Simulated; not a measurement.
# Mo, LDA with spin-orbit coupling: a self-consistent calculation at fixed positions

Program: an electronic-structure code (development build), plane waves with its own PAW datasets. The cell matches entry 9011606 of the Crystallography Open Database, at 0.964 times its volume per atom.

## Input

Lengths are in Å, energies in eV and positions fractional. Keys for the starting density, mixing and convergence are left out.

```yaml
crystal:
  lattice:
    - [-1.54870579, 1.54870579, 1.54870579]
    - [1.54870579, -1.54870579, 1.54870579]
    - [1.54870579, 1.54870579, -1.54870579]
  atoms:
    - { symbol: Mo, position: [0.0, 0.0, 0.0], spin: 2, spin_axis: [-0.57735, 0.57735, 0.57735] }
kpoints:
  mp_grid: { grid: [8, 8, 8], shift: [0.0, 0.0, 0.0] }
magnetization:
  noncollinear: true
  spin_orbit: true
scf:
  occupations: { method: gaussian, width: 0.0173 }
hamiltonian:
  pseudopotentials: { kind: paw_fr }
  xc: lda
basis:
  ecutwfc: 420
```

## Result

- Free energy: -4843.9557 eV per cell, -4843.9557 eV per atom (its zero depends on the PAW datasets)
- Energy extrapolated to zero smearing: -4843.9553 eV per cell
- Valence electrons: 14
- k-points at the start of the run: 65
- Spin: spinor wavefunctions
- Total spin moment of the cell: about (0.0, 0.0, 0.0) μB

Electrons near each atom are the smooth valence density's integral over a sphere (radii in Å: Mo 1.40). The spheres may overlap, only waves up to 11 Å⁻¹ are summed, and the values aren't ionic charges. The spin moments are the program's own, under a smooth weight round each atom that overlaps its neighbours', so an atom can show some of a neighbour's spin and they needn't add up to the total.

| Atom | Electrons | Spin moment (x, y, z), μB |
|---|---|---|
| Mo 1 | 13.03 | -0.02, 0.02, 0.02 |

Long-wave Fourier components of the smooth valence density, as its integral over the cell times exp(-iG·r), in electrons:

| h k l | d, Å | Re | Im |
|---|---|---|---|
| 1 0 0 | 2.190 | 5.05 | 0.00 |
| 0 0 1 | 2.190 | 5.05 | 0.00 |
| 0 1 0 | 2.190 | 5.05 | 0.00 |
| 0 1 -1 | 2.190 | 5.05 | 0.00 |
| 1 0 -1 | 2.190 | 5.05 | 0.00 |
| 1 -1 0 | 2.190 | 5.05 | 0.00 |
| 1 1 -1 | 1.549 | 2.37 | 0.00 |
| 1 -1 1 | 1.549 | 2.37 | 0.00 |
| 1 -1 -1 | 1.549 | 2.37 | 0.00 |
| 1 0 1 | 1.264 | 1.19 | 0.00 |
| 0 1 1 | 1.264 | 1.19 | 0.00 |
| 0 1 -2 | 1.264 | 1.19 | 0.00 |
| 0 2 -1 | 1.264 | 1.19 | 0.00 |
| 1 1 0 | 1.264 | 1.19 | 0.00 |

This state isn't known to be the ground state.
